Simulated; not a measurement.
# Te6, r2SCAN: a self-consistent calculation at fixed positions

Program: an electronic-structure code (development build), plane waves with its own PAW datasets. The cell is strained, with displaced atoms. It was generated, and needn't be a real material.

## Input

Lengths are in Å, energies in eV and positions fractional. Keys for the starting density, mixing and convergence are left out.

```yaml
crystal:
  lattice:
    - [4.459824, -0.060952, -5.86564]
    - [-2.23097, 3.99048, 0.038892]
    - [4.484274, 0.072623, 5.884023]
  atoms:
    - { symbol: Te, position: [0.483808, 0.034311, 0.849989] }
    - { symbol: Te, position: [0.963706, 0.986423, 0.292005] }
    - { symbol: Te, position: [0.104822, 0.263747, 0.856328] }
    - { symbol: Te, position: [0.691918, 0.364469, 0.30997] }
    - { symbol: Te, position: [0.346518, 0.705375, 0.338905] }
    - { symbol: Te, position: [0.844964, 0.712437, 0.852943] }
kpoints:
  mp_grid: { grid: [3, 5, 3], shift: [0.0, 0.0, 0.0] }
magnetization:
  spin_polarized: false
scf:
  occupations: { method: gaussian, width: 0.0564 }
  lower_state_search: "off"
hamiltonian:
  pseudopotentials: { kind: paw }
  xc: r2scan
basis:
  ecutwfc: 500
```

## Result

- Free energy: -41967.7619 eV per cell, -6994.6270 eV per atom (its zero depends on the PAW datasets)
- Energy extrapolated to zero smearing: -41967.7605 eV per cell
- Valence electrons: 96
- k-points at the start of the run: 23
- Spin: not polarised

Electrons near each atom are the smooth valence density's integral over a sphere (radii in Å: Te 1.40). The spheres may overlap, only waves up to 11 Å⁻¹ are summed, and the values aren't ionic charges.

| Atom | Electrons |
|---|---|
| Te 1 | 13.93 |
| Te 2 | 13.95 |
| Te 3 | 14.01 |
| Te 4 | 13.92 |
| Te 5 | 13.93 |
| Te 6 | 14.02 |

Long-wave Fourier components of the smooth valence density, as its integral over the cell times exp(-iG·r), in electrons:

| h k l | d, Å | Re | Im |
|---|---|---|---|
| 0 0 1 | 6.549 | 9.06 | -4.89 |
| 1 0 0 | 6.462 | 5.49 | 6.16 |
| 1 0 -1 | 5.874 | 1.79 | -0.58 |
| 1 -1 0 | 4.283 | 1.79 | -2.04 |
| 0 1 -1 | 4.234 | 1.52 | -9.90 |
| 0 1 0 | 3.993 | 8.21 | 0.66 |
| 1 0 1 | 3.906 | 7.99 | 2.63 |
| 1 -1 1 | 3.898 | 6.59 | -0.26 |
| 1 0 -2 | 3.521 | -2.59 | -6.92 |
| 2 0 -1 | 3.481 | 2.92 | -11.7 |
| 1 -1 -1 | 3.337 | 2.76 | -4.50 |
| 0 0 2 | 3.274 | -28.6 | 49.9 |
| 1 1 -1 | 3.268 | -25.7 | 47.2 |
| 2 -1 0 | 3.259 | 57.6 | 12.0 |

This state isn't known to be the ground state.
